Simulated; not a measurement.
# GaF, PBE: a self-consistent calculation at fixed positions

Program: an electronic-structure code (development build), plane waves with its own PAW datasets. The cell is a known structure type with other elements put in, at an estimated volume. It was generated, and needn't be a real material.

## Input

Lengths are in Å, energies in eV and positions fractional. Keys for the starting density, mixing and convergence are left out.

```yaml
crystal:
  lattice:
    - [0.0, 3.363866, 0.0]
    - [3.363866, 0.0, 0.0]
    - [1.681933, 1.681933, -2.727399]
  atoms:
    - { symbol: Ga, position: [0.0, 0.0, 0.0] }
    - { symbol: F, position: [0.5, 0.5, 0.0] }
kpoints:
  mp_grid: { grid: [6, 6, 7], shift: [0.0, 0.0, 0.0] }
magnetization:
  spin_polarized: false
scf:
  occupations: { method: fermi_dirac }
  lower_state_search: "off"
hamiltonian:
  pseudopotentials: { kind: paw }
  xc: pbe
basis:
  ecutwfc: 420
```

## Result

- Free energy: -4591.2096 eV per cell, -2295.6048 eV per atom (its zero depends on the PAW datasets)
- Energy extrapolated to zero smearing: -4591.2092 eV per cell
- Valence electrons: 20
- k-points at the start of the run: 76
- Spin: not polarised

Electrons near each atom are the smooth valence density's integral over a sphere (radii in Å: Ga 1.40, F 0.96). The spheres may overlap, only waves up to 11 Å⁻¹ are summed, and the values aren't ionic charges.

| Atom | Electrons |
|---|---|
| Ga 1 | 11.67 |
| F 2 | 6.66 |

Long-wave Fourier components of the smooth valence density, as its integral over the cell times exp(-iG·r), in electrons:

| h k l | d, Å | Re | Im |
|---|---|---|---|
| 0 1 0 | 2.863 | 3.49 | 0.00 |
| 0 1 1 | 2.863 | 3.49 | 0.00 |
| 1 0 0 | 2.863 | 3.49 | 0.00 |
| 1 0 1 | 2.863 | 3.49 | 0.00 |
| 0 0 1 | 2.727 | 13.8 | 0.00 |
| 1 1 1 | 2.379 | 12.6 | 0.00 |
| 1 -1 0 | 2.379 | 12.6 | 0.00 |
| 1 1 0 | 1.793 | 9.85 | 0.00 |
| 1 1 2 | 1.793 | 9.85 | 0.00 |
| 1 -1 1 | 1.793 | 9.85 | 0.00 |
| 1 -1 -1 | 1.793 | 9.85 | 0.00 |
| 0 2 1 | 1.682 | 9.20 | 0.00 |
| 2 0 1 | 1.682 | 9.20 | 0.00 |
| 0 1 2 | 1.599 | 2.83 | 0.00 |

This state isn't known to be the ground state.
